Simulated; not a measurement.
# P, RPBE: a self-consistent calculation at fixed positions

Program: an electronic-structure code (development build), plane waves with its own PAW datasets. The system is an isolated atom, molecule or cluster in a periodic box.

## Input

Lengths are in Å, energies in eV and positions fractional. Keys for the starting density, mixing and convergence are left out.

```yaml
crystal:
  lattice:
    - [9.279843, 0.0, 0.0]
    - [0.0, 8.77666, 0.0]
    - [0.0, 0.0, 10.646765]
  atoms:
    - { symbol: P, position: [0.599302, 0.460825, 0.863195] }
kpoints:
  mp_grid: { grid: [1, 1, 1], shift: [0.0, 0.0, 0.0] }
magnetization:
  spin_polarized: false
scf:
  occupations: { method: fermi_dirac, width: 0.1383 }
  lower_state_search: "off"
hamiltonian:
  pseudopotentials: { kind: paw }
  xc: rpbe
basis:
  ecutwfc: 420
```

## Result

- Free energy: -754.4787 eV per cell, -754.4787 eV per atom (its zero depends on the PAW datasets)
- Energy extrapolated to zero smearing: -754.1911 eV per cell
- Valence electrons: 5
- k-points at the start of the run: 1
- Spin: not polarised

Electrons near each atom are the smooth valence density's integral over a sphere (radii in Å: P 1.39). The spheres may overlap, only waves up to 11 Å⁻¹ are summed, and the values aren't ionic charges.

| Atom | Electrons |
|---|---|
| P 1 | 3.69 |

Long-wave Fourier components of the smooth valence density, as its integral over the cell times exp(-iG·r), in electrons:

| h k l | d, Å | Re | Im |
|---|---|---|---|
| 0 0 1 | 10.647 | 2.97 | 3.45 |
| 1 0 0 | 9.280 | -3.59 | 2.58 |
| 0 1 0 | 8.777 | -4.23 | -1.06 |
| 1 0 1 | 6.995 | -3.93 | -0.94 |
| 1 0 -1 | 6.995 | -0.35 | 4.02 |
| 0 1 1 | 6.772 | -1.79 | -3.56 |
| 0 1 -1 | 6.772 | -3.26 | 2.29 |
| 1 1 0 | 6.377 | 3.60 | -1.43 |
| 1 -1 0 | 6.377 | 2.50 | -2.96 |
| 1 1 1 | 5.470 | 3.14 | 1.64 |
| 1 1 -1 | 5.470 | 1.16 | -3.34 |
| 1 -1 1 | 5.470 | 3.54 | -0.04 |
| 1 -1 -1 | 5.470 | -0.56 | -3.50 |
| 0 0 2 | 5.323 | -0.51 | 3.43 |

This state isn't known to be the ground state.
